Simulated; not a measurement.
# Pd4Pb2Gd4, r2SCAN: a self-consistent calculation at fixed positions

Program: an electronic-structure code (development build), plane waves with its own PAW datasets. The cell is a crystal's, with a point defect. It was generated, and needn't be a real material.

## Input

Lengths are in Å, energies in eV and positions fractional. Keys for the starting density, mixing and convergence are left out.

```yaml
crystal:
  lattice:
    - [7.678729, 0.325274, 0.15992]
    - [0.325274, 7.761852, -0.044993]
    - [0.076452, -0.021509, 3.758522]
  atoms:
    - { symbol: Pd, position: [0.025594, 0.975106, 0.997535] }
    - { symbol: Pb, position: [0.477509, 0.495206, 0.011307] }
    - { symbol: Pd, position: [0.390788, 0.865312, 0.97658] }
    - { symbol: Pd, position: [0.120155, 0.383198, 0.013168] }
    - { symbol: Pd, position: [0.623044, 0.122006, 0.029325] }
    - { symbol: Pb, position: [0.866065, 0.634239, 0.012993] }
    - { symbol: Gd, position: [0.177086, 0.685712, 0.489593] }
    - { symbol: Gd, position: [0.307342, 0.173426, 0.513347] }
    - { symbol: Gd, position: [0.844601, 0.32771, 0.513733] }
    - { symbol: Gd, position: [0.663029, 0.811645, 0.496168] }
kpoints:
  mp_grid: { grid: [3, 3, 5], shift: [0.0, 0.5, 0.5] }
magnetization:
  spin_polarized: false
scf:
  occupations: { method: fermi_dirac }
  lower_state_search: standard
hamiltonian:
  pseudopotentials: { kind: paw }
  xc: r2scan
basis:
  ecutwfc: 500
```

## Result

- Free energy: -89143.2751 eV per cell, -8914.3275 eV per atom (its zero depends on the PAW datasets)
- Energy extrapolated to zero smearing: -89143.0095 eV per cell
- Valence electrons: 172
- k-points at the start of the run: 23
- Spin: not polarised

Electrons near each atom are the smooth valence density's integral over a sphere (radii in Å: Pd 1.40, Pb 1.40, Gd 1.40). The spheres may overlap, only waves up to 11 Å⁻¹ are summed, and the values aren't ionic charges.

| Atom | Electrons |
|---|---|
| Pd 1 | 17.16 |
| Pb 2 | 12.16 |
| Pd 3 | 17.47 |
| Pd 4 | 17.54 |
| Pd 5 | 17.31 |
| Pb 6 | 12.52 |
| Gd 7 | 15.93 |
| Gd 8 | 15.88 |
| Gd 9 | 15.90 |
| Gd 10 | 16.07 |

Long-wave Fourier components of the smooth valence density, as the integral over the cell of the density times exp(-iG·r), in electrons:

| h k l | d, Å | Re | Im |
|---|---|---|---|
| 0 1 0 | 7.741 | 6.13 | 2.56 |
| 1 0 0 | 7.653 | 1.87 | -7.92 |
| 1 1 0 | 5.688 | -14.2 | -3.80 |
| 1 -1 0 | 5.226 | -15.7 | 4.94 |
| 0 2 0 | 3.870 | -10.4 | 8.85 |
| 2 0 0 | 3.827 | -2.72 | -7.62 |
| 0 0 1 | 3.756 | 22.8 | -1.83 |
| 1 2 0 | 3.578 | 5.66 | 4.70 |
| 2 1 0 | 3.552 | 6.57 | -3.29 |
| 1 0 1 | 3.429 | 1.09 | -3.41 |
| 0 1 -1 | 3.398 | 7.51 | -2.50 |
| 0 1 1 | 3.361 | 6.34 | 1.02 |
| 1 -2 0 | 3.342 | 2.99 | -9.69 |
| 2 -1 0 | 3.321 | 2.73 | -7.20 |

This state isn't known to be the ground state. Spin polarisation was switched off, and a magnetic state may lie much lower.
